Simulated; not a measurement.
# Ga2O4, a composed functional: a self-consistent calculation at fixed positions

Program: an electronic-structure code (development build), plane waves with its own PAW datasets. The cell is a known structure type with other elements put in, then strained and with its atoms displaced. It was generated, and needn't be a real material.

## Input

Lengths are in Å, energies in eV and positions fractional. Keys for the starting density, mixing and convergence are left out.

```yaml
crystal:
  lattice:
    - [4.463378, -0.000595, 0.048599]
    - [-0.000595, 4.404494, -0.074769]
    - [0.031642, -0.048682, 2.829415]
  atoms:
    - { symbol: Ga, position: [0.015579, 0.995339, 0.049088] }
    - { symbol: Ga, position: [0.452386, 0.479668, 0.479813] }
    - { symbol: O, position: [0.308581, 0.318891, 0.956854] }
    - { symbol: O, position: [0.209443, 0.835221, 0.504704] }
    - { symbol: O, position: [0.653468, 0.740513, 0.995077] }
    - { symbol: O, position: [0.761773, 0.251508, 0.523112] }
kpoints:
  mp_grid: { grid: [4, 4, 6], shift: [0.0, 0.0, 0.5] }
magnetization:
  spin_polarized: false
scf:
  occupations: { method: gaussian, width: 0.0232 }
  lower_state_search: "off"
hamiltonian:
  pseudopotentials: { kind: paw }
  xc: { exchange: { rpw86: 0.19, b88: 0.81 }, correlation: pbe }
basis:
  ecutwfc: 420
```

## Result

- Free energy: -9865.0441 eV per cell, -1644.1740 eV per atom (its zero depends on the PAW datasets)
- Energy extrapolated to zero smearing: -9865.0425 eV per cell
- Valence electrons: 50
- k-points at the start of the run: 48
- Spin: not polarised

Electrons near each atom are the smooth valence density's integral over a sphere (radii in Å: Ga 1.40, O 0.95). The spheres may overlap, only waves up to 11 Å⁻¹ are summed, and the values aren't ionic charges.

| Atom | Electrons |
|---|---|
| Ga 1 | 13.40 |
| Ga 2 | 14.76 |
| O 3 | 5.94 |
| O 4 | 5.82 |
| O 5 | 5.56 |
| O 6 | 5.67 |

Long-wave Fourier components of the smooth valence density, as its integral over the cell times exp(-iG·r), in electrons:

| h k l | d, Å | Re | Im |
|---|---|---|---|
| 1 0 0 | 4.463 | -2.78 | -4.65 |
| 0 1 0 | 4.403 | 0.18 | -1.32 |
| 1 1 0 | 3.135 | 19.7 | 2.05 |
| 1 -1 0 | 3.134 | 18.8 | 0.06 |
| 0 0 1 | 2.828 | -0.47 | -1.71 |
| 0 1 -1 | 2.417 | 10.6 | 3.81 |
| 1 0 1 | 2.413 | 10.3 | -0.62 |
| 1 0 -1 | 2.365 | 10.4 | 2.94 |
| 0 1 1 | 2.343 | 12.7 | 0.21 |
| 2 0 0 | 2.231 | 3.44 | 0.75 |
| 0 2 0 | 2.201 | 4.16 | 7.68 |
| 1 -1 1 | 2.142 | 11.1 | -0.78 |
| 1 1 -1 | 2.109 | -10.4 | 1.21 |
| 1 1 1 | 2.090 | -10.9 | -5.17 |

This state isn't known to be the ground state.
